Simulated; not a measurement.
# Li4Si2O6, PBE: a self-consistent calculation at fixed positions

Program: an electronic-structure code (development build), plane waves with its own PAW datasets. The cell is a slab in vacuum. It was generated, and needn't be a real material.

## Input

Lengths are in Å, energies in eV and positions fractional. Keys for the starting density, mixing and convergence are left out.

```yaml
crystal:
  lattice:
    - [5.536049, 0.0, 0.0]
    - [-0.000136, 4.740741, 0.0]
    - [0.0, 0.0, 19.54861938]
  atoms:
    - { symbol: Li, position: [0.927569, 0.031352, 0.58210313] }
    - { symbol: Li, position: [0.268391, 0.489668, 0.56690949] }
    - { symbol: Li, position: [0.440271, 0.986981, 0.49918997] }
    - { symbol: Li, position: [0.292838, 0.494667, 0.41193437] }
    - { symbol: Si, position: [0.75358, 0.508565, 0.49377782] }
    - { symbol: Si, position: [0.935911, 0.013461, 0.41885895] }
    - { symbol: O, position: [0.928446, 0.596002, 0.56177048] }
    - { symbol: O, position: [0.28331, 0.076552, 0.58806563] }
    - { symbol: O, position: [0.474236, 0.5951, 0.49097473] }
    - { symbol: O, position: [0.209038, 0.075827, 0.41583816] }
    - { symbol: O, position: [0.788053, 0.175762, 0.47857848] }
    - { symbol: O, position: [0.900822, 0.634881, 0.42290217] }
kpoints:
  mp_grid: { grid: [3, 4, 1], shift: [0.5, 0.5, 0.0] }
magnetization:
  spin_polarized: false
scf:
  occupations: { method: fermi_dirac }
hamiltonian:
  pseudopotentials: { kind: paw }
  xc: pbe
basis:
  ecutwfc: 420
```

## Result

- Free energy: -5502.5571 eV per cell, -458.5464 eV per atom (its zero depends on the PAW datasets)
- Energy extrapolated to zero smearing: -5502.4321 eV per cell
- Valence electrons: 56
- k-points at the start of the run: 6
- Spin: not polarised

Electrons near each atom are the smooth valence density's integral over a sphere (radii in Å: Li 1.40, Si 1.40, O 0.95). The spheres may overlap, only waves up to 11 Å⁻¹ are summed, and the values aren't ionic charges.

| Atom | Electrons |
|---|---|
| Li 1 | 2.82 |
| Li 2 | 3.28 |
| Li 3 | 3.42 |
| Li 4 | 2.99 |
| Si 5 | 6.87 |
| Si 6 | 5.89 |
| O 7 | 5.71 |
| O 8 | 5.45 |
| O 9 | 5.86 |
| O 10 | 5.81 |
| O 11 | 5.99 |
| O 12 | 5.80 |

Long-wave Fourier components of the smooth valence density, as its integral over the cell times exp(-iG·r), in electrons:

| h k l | d, Å | Re | Im |
|---|---|---|---|
| 0 0 1 | 19.549 | -50.8 | -2.35 |
| 0 0 2 | 9.774 | 37.1 | 3.90 |
| 0 0 3 | 6.516 | -19.4 | -4.28 |
| 1 0 0 | 5.536 | 7.02 | -2.02 |
| 1 0 1 | 5.327 | -4.21 | -0.44 |
| 1 0 -1 | 5.327 | -6.88 | 2.05 |
| 0 0 4 | 4.887 | 2.82 | 3.73 |
| 1 0 2 | 4.817 | -0.71 | 4.12 |
| 1 0 -2 | 4.817 | 3.94 | 0.57 |
| 0 1 0 | 4.741 | -0.47 | -0.12 |
| 0 1 1 | 4.607 | 1.63 | 0.28 |
| 0 1 -1 | 4.607 | 0.74 | -0.39 |
| 0 1 2 | 4.266 | -3.46 | 0.09 |
| 0 1 -2 | 4.266 | -2.34 | 0.86 |

This state isn't known to be the ground state.
